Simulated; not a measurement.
# TlClO4, a composed functional: a self-consistent calculation at fixed positions

Program: an electronic-structure code (development build), plane waves with its own PAW datasets. The cell matches entry 1010570 of the Crystallography Open Database, at 1.005 times its volume per atom.

## Input

Lengths are in Å, energies in eV and positions fractional. Keys for the starting density, mixing and convergence are left out.

```yaml
crystal:
  lattice:
    - [0.0, 3.811118, 3.811118]
    - [3.811118, 0.0, 3.811118]
    - [3.811118, 3.811118, 0.0]
  atoms:
    - { symbol: Tl, position: [0.5, 0.5, 0.5] }
    - { symbol: Cl, position: [0.0, 0.0, 0.0] }
    - { symbol: O, position: [0.127, 0.127, 0.127] }
    - { symbol: O, position: [0.619, 0.127, 0.127] }
    - { symbol: O, position: [0.127, 0.127, 0.619] }
    - { symbol: O, position: [0.127, 0.619, 0.127] }
kpoints:
  mp_grid: { grid: [4, 4, 4], shift: [0.0, 0.0, 0.0] }
magnetization:
  spin_polarized: false
scf:
  occupations: { method: tetrahedron }
  lower_state_search: "off"
hamiltonian:
  pseudopotentials: { kind: paw }
  xc: { exchange: r2scan, correlation: pbe }
basis:
  ecutwfc: 500
```

## Result

- Free energy: -14802.4471 eV per cell, -2467.0745 eV per atom (its zero depends on the PAW datasets)
- Valence electrons: 44
- k-points at the start of the run: 8
- Spin: not polarised

Electrons near each atom are the smooth valence density's integral over a sphere (radii in Å: Tl 1.40, Cl 1.28, O 0.95). The spheres may overlap, only waves up to 11 Å⁻¹ are summed, and the values aren't ionic charges.

| Atom | Electrons |
|---|---|
| Tl 1 | 11.08 |
| Cl 2 | 7.54 |
| O 3 | 5.57 |
| O 4 | 5.57 |
| O 5 | 5.57 |
| O 6 | 5.57 |

Long-wave Fourier components of the smooth valence density, as its integral over the cell times exp(-iG·r), in electrons:

| h k l | d, Å | Re | Im |
|---|---|---|---|
| 0 0 1 | 4.401 | 2.33 | -7.67 |
| 0 1 0 | 4.401 | 2.33 | -7.67 |
| 1 0 0 | 4.401 | 2.33 | -7.67 |
| 1 1 1 | 4.401 | 2.33 | 7.67 |
| 0 1 1 | 3.811 | 12.1 | 0.00 |
| 1 0 1 | 3.811 | 12.1 | 0.00 |
| 1 1 0 | 3.811 | 12.1 | 0.00 |
| 0 1 -1 | 2.695 | 8.49 | 0.00 |
| 1 0 -1 | 2.695 | 8.49 | 0.00 |
| 1 1 2 | 2.695 | 8.49 | 0.00 |
| 1 2 1 | 2.695 | 8.49 | 0.00 |
| 1 -1 0 | 2.695 | 8.49 | 0.00 |
| 2 1 1 | 2.695 | 8.49 | 0.00 |
| 0 1 2 | 2.298 | -8.17 | -5.03 |

This state isn't known to be the ground state.
